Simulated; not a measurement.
# IP2Ni2, BLYP: a self-consistent calculation at fixed positions

Program: an electronic-structure code (development build), plane waves with its own PAW datasets. The cell is a known structure type with other elements put in, at an estimated volume. It was generated, and needn't be a real material.

## Input

Lengths are in Å, energies in eV and positions fractional. Keys for the starting density, mixing and convergence are left out.

```yaml
crystal:
  lattice:
    - [0.0, 4.300211, 0.0]
    - [4.300211, 0.0, 0.0]
    - [2.150106, 2.150106, -5.256448]
  atoms:
    - { symbol: I, position: [0.0, 0.0, 0.0] }
    - { symbol: P, position: [0.3828, 0.3828, 0.2344] }
    - { symbol: P, position: [0.6172, 0.6172, 0.7656] }
    - { symbol: Ni, position: [0.75, 0.25, 0.5] }
    - { symbol: Ni, position: [0.25, 0.75, 0.5] }
kpoints:
  mp_grid: { grid: [5, 5, 4], shift: [0.0, 0.0, 0.5] }
magnetization:
  spin_polarized: false
scf:
  occupations: { method: fermi_dirac }
  lower_state_search: "off"
hamiltonian:
  pseudopotentials: { kind: paw }
  xc: blyp
basis:
  ecutwfc: 420
```

## Result

- Free energy: -20744.7273 eV per cell, -4148.9455 eV per atom (its zero depends on the PAW datasets)
- Energy extrapolated to zero smearing: -20744.6541 eV per cell
- Valence electrons: 63
- k-points at the start of the run: 30
- Spin: not polarised

Electrons near each atom are the smooth valence density's integral over a sphere (radii in Å: I 1.40, P 1.39, Ni 1.38). The spheres may overlap, only waves up to 11 Å⁻¹ are summed, and the values aren't ionic charges.

| Atom | Electrons |
|---|---|
| I 1 | 15.04 |
| P 2 | 4.32 |
| P 3 | 4.32 |
| Ni 4 | 17.28 |
| Ni 5 | 17.28 |

Long-wave Fourier components of the smooth valence density, as its integral over the cell times exp(-iG·r), in electrons:

| h k l | d, Å | Re | Im |
|---|---|---|---|
| 0 0 1 | 5.256 | -17.8 | 0.00 |
| 0 1 0 | 3.980 | 8.28 | 0.00 |
| 0 1 1 | 3.980 | 8.28 | 0.00 |
| 1 0 0 | 3.980 | 8.28 | 0.00 |
| 1 0 1 | 3.980 | 8.28 | 0.00 |
| 1 -1 0 | 3.041 | -13.6 | 0.00 |
| 1 1 1 | 3.041 | -13.6 | 0.00 |
| 0 1 2 | 2.716 | 10.9 | 0.00 |
| 0 1 -1 | 2.716 | 10.9 | 0.00 |
| 1 0 2 | 2.716 | 10.9 | 0.00 |
| 1 0 -1 | 2.716 | 10.9 | 0.00 |
| 1 -1 1 | 2.632 | 34.6 | 0.00 |
| 1 -1 -1 | 2.632 | 34.6 | 0.00 |
| 1 1 0 | 2.632 | 34.6 | 0.00 |

This state isn't known to be the ground state.
